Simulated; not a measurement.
# Cl4Ru, a composed functional: a self-consistent calculation at fixed positions

Program: an electronic-structure code (development build), plane waves with its own PAW datasets. The cell is a known structure type with other elements put in, at an estimated volume. It was generated, and needn't be a real material.

## Input

Lengths are in Å, energies in eV and positions fractional. Keys for the starting density, mixing and convergence are left out.

```yaml
crystal:
  lattice:
    - [3.928234, 4.124918, 0.0]
    - [3.928234, -4.124918, 0.0]
    - [0.0, 0.0, -3.527434]
  atoms:
    - { symbol: Cl, position: [0.1894, 0.8106, 0.5] }
    - { symbol: Cl, position: [0.8106, 0.1894, 0.5] }
    - { symbol: Ru, position: [0.0, 0.0, 0.0] }
    - { symbol: Cl, position: [0.2852, 0.2852, 0.0] }
    - { symbol: Cl, position: [0.7148, 0.7148, 0.0] }
kpoints:
  mp_grid: { grid: [2, 2, 4], shift: [0, 0, 0] }
magnetization:
  spin_polarized: false
scf:
  occupations: { method: fermi_dirac }
hamiltonian:
  pseudopotentials: { kind: paw }
  xc: { exchange: pbe, correlation: pbe, exx: { coeff: 0.08 } }
basis:
  ecutwfc: 420
```

## Result

The hybrid ran on the mesh above. Its free energy and density were then corrected to a 3×3×5 mesh, by adding the change that a PBE run showed between the two meshes.

- Free energy: -10200.0920 eV per cell, -2040.0184 eV per atom (its zero depends on the PAW datasets)
- Valence electrons: 44
- k-points at the start of the run: 9
- Spin: not polarised

Electrons near each atom are the smooth valence density's integral over a sphere (radii in Å: Cl 1.28, Ru 1.40). The spheres may overlap, only waves up to 11 Å⁻¹ are summed, and the values aren't ionic charges.

| Atom | Electrons |
|---|---|
| Cl 1 | 6.25 |
| Cl 2 | 6.25 |
| Ru 3 | 15.32 |
| Cl 4 | 6.20 |
| Cl 5 | 6.20 |

Long-wave Fourier components of the smooth valence density, as the integral over the cell of the density times exp(-iG·r), in electrons:

| h k l | d, Å | Re | Im |
|---|---|---|---|
| 0 1 0 | 5.689 | 15.3 | 0.00 |
| 1 0 0 | 5.689 | 15.3 | 0.00 |
| 1 -1 0 | 4.125 | 14.6 | 0.00 |
| 1 1 0 | 3.928 | 12.2 | 0.00 |
| 0 0 1 | 3.527 | 10.7 | 0.00 |
| 0 1 1 | 2.998 | 5.46 | 0.00 |
| 0 1 -1 | 2.998 | 5.46 | 0.00 |
| 1 0 1 | 2.998 | 5.46 | 0.00 |
| 1 0 -1 | 2.998 | 5.46 | 0.00 |
| 0 2 0 | 2.845 | -1.26 | 0.00 |
| 2 0 0 | 2.845 | -1.26 | 0.00 |
| 1 -1 1 | 2.681 | 18.5 | 0.00 |
| 1 -1 -1 | 2.681 | 18.5 | 0.00 |
| 1 1 1 | 2.625 | -2.31 | 0.00 |

This state isn't known to be the ground state.
